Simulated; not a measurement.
# Bi2Cd2Cl2S4, PBE with spin-orbit coupling: a self-consistent calculation at fixed positions

Program: an electronic-structure code (development build), plane waves with its own PAW datasets. The cell is a known structure type with other elements put in, at an estimated volume. It was generated, and needn't be a real material.

## Input

Lengths are in Å, energies in eV and positions fractional. Keys for the starting density, mixing and convergence are left out.

```yaml
crystal:
  lattice:
    - [0.0, 3.94267, 0.0]
    - [6.376375, -1.971335, 0.0]
    - [0.175877, 0.0, -9.416742]
  atoms:
    - { symbol: Bi, position: [0.28313, 0.56626, 0.30409] }
    - { symbol: Bi, position: [0.71687, 0.43374, 0.69591] }
    - { symbol: Cd, position: [0.0, 0.0, 0.5] }
    - { symbol: Cd, position: [0.0, 0.0, 0.0] }
    - { symbol: Cl, position: [0.63792, 0.27584, 0.0724] }
    - { symbol: Cl, position: [0.36208, 0.72416, 0.9276] }
    - { symbol: S, position: [0.9196, 0.8392, 0.2559] }
    - { symbol: S, position: [0.0804, 0.1608, 0.7441] }
    - { symbol: S, position: [0.3567, 0.7134, 0.5534] }
    - { symbol: S, position: [0.6433, 0.2866, 0.4466] }
kpoints:
  mp_grid: { grid: [5, 3, 2], shift: [0.0, 0.0, 0.5] }
magnetization:
  noncollinear: true
  spin_orbit: true
scf:
  occupations: { method: fermi_dirac }
hamiltonian:
  pseudopotentials: { kind: paw_fr }
  xc: pbe
basis:
  ecutwfc: 420
```

## Result

- Free energy: -47164.0021 eV per cell, -4716.4002 eV per atom (its zero depends on the PAW datasets)
- Energy extrapolated to zero smearing: -47164.0020 eV per cell
- Valence electrons: 108
- k-points at the start of the run: 15
- Spin: spinor wavefunctions, with every site's spin moment under 0.01 μB

Electrons near each atom are the smooth valence density's integral over a sphere (radii in Å: Bi 1.40, Cd 1.40, Cl 1.28, S 1.32). The spheres may overlap, only waves up to 11 Å⁻¹ are summed, and the values aren't ionic charges.

| Atom | Electrons |
|---|---|
| Bi 1 | 12.74 |
| Bi 2 | 12.74 |
| Cd 3 | 18.73 |
| Cd 4 | 18.58 |
| Cl 5 | 6.18 |
| Cl 6 | 6.18 |
| S 7 | 5.35 |
| S 8 | 5.35 |
| S 9 | 5.33 |
| S 10 | 5.33 |

Long-wave Fourier components of the smooth valence density, as its integral over the cell times exp(-iG·r), in electrons:

| h k l | d, Å | Re | Im |
|---|---|---|---|
| 0 0 1 | 9.417 | -8.25 | 0.00 |
| 0 1 0 | 6.375 | 14.0 | 0.00 |
| 0 1 1 | 5.326 | 16.2 | 0.00 |
| 0 1 -1 | 5.234 | -1.58 | 0.00 |
| 0 0 2 | 4.708 | 20.9 | 0.00 |
| 0 1 2 | 3.822 | 30.1 | 0.00 |
| 1 0 0 | 3.767 | 22.4 | 0.00 |
| 1 -1 0 | 3.767 | 22.4 | 0.00 |
| 0 1 -2 | 3.754 | 46.2 | 0.00 |
| 1 0 1 | 3.504 | -9.06 | 0.00 |
| 1 -1 -1 | 3.504 | -9.06 | 0.00 |
| 1 0 -1 | 3.491 | 8.86 | 0.00 |
| 1 -1 1 | 3.491 | 8.86 | 0.00 |
| 0 2 0 | 3.188 | 24.2 | 0.00 |

This state isn't known to be the ground state.
